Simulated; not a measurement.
# YInNi, r2SCANh: a self-consistent calculation at fixed positions

Program: an electronic-structure code (development build), plane waves with its own PAW datasets. The cell is a known structure type with other elements put in, at an estimated volume. It was generated, and needn't be a real material.

## Input

Lengths are in Å, energies in eV and positions fractional. Keys for the starting density, mixing and convergence are left out.

```yaml
crystal:
  lattice:
    - [0.0, 3.117991, 3.117991]
    - [3.117991, 0.0, 3.117991]
    - [3.117991, 3.117991, 0.0]
  atoms:
    - { symbol: "Y", position: [0.5, 0.5, 0.5] }
    - { symbol: In, position: [0.0, 0.0, 0.0] }
    - { symbol: Ni, position: [0.25, 0.25, 0.25] }
kpoints:
  mp_grid: { grid: [3, 3, 3], shift: [0, 0, 0] }
magnetization:
  spin_polarized: false
scf:
  occupations: { method: fermi_dirac }
hamiltonian:
  pseudopotentials: { kind: paw }
  xc: r2scanh
basis:
  ecutwfc: 500
```

## Result

The hybrid ran on the mesh above. Its free energy and density were then corrected to a 5×5×5 mesh, by adding the change that an r2SCAN run showed between the two meshes.

- Free energy: -15316.3616 eV per cell, -5105.4539 eV per atom (its zero depends on the PAW datasets)
- Valence electrons: 42
- k-points at the start of the run: 4
- Spin: not polarised

Electrons near each atom are the smooth valence density's integral over a sphere (radii in Å: Y 1.40, In 1.40, Ni 1.38). The spheres may overlap, only waves up to 11 Å⁻¹ are summed, and the values aren't ionic charges.

| Atom | Electrons |
|---|---|
| Y 1 | 8.94 |
| In 2 | 11.65 |
| Ni 3 | 17.89 |

Long-wave Fourier components of the smooth valence density, as the integral over the cell of the density times exp(-iG·r), in electrons:

| h k l | d, Å | Re | Im |
|---|---|---|---|
| 0 0 1 | 3.600 | 2.44 | -14.8 |
| 0 1 0 | 3.600 | 2.44 | -14.8 |
| 1 0 0 | 3.600 | 2.44 | -14.8 |
| 1 1 1 | 3.600 | 2.44 | 14.8 |
| 0 1 1 | 3.118 | -0.69 | 0.00 |
| 1 0 1 | 3.118 | -0.69 | 0.00 |
| 1 1 0 | 3.118 | -0.69 | 0.00 |
| 0 1 -1 | 2.205 | 20.1 | 0.00 |
| 1 0 -1 | 2.205 | 20.1 | 0.00 |
| 1 1 2 | 2.205 | 20.1 | 0.00 |
| 1 2 1 | 2.205 | 20.1 | 0.00 |
| 1 -1 0 | 2.205 | 20.1 | 0.00 |
| 2 1 1 | 2.205 | 20.1 | 0.00 |
| 1 1 -1 | 1.880 | 1.79 | -9.90 |

This state isn't known to be the ground state. Spin polarisation was switched off, and a magnetic state may lie much lower.
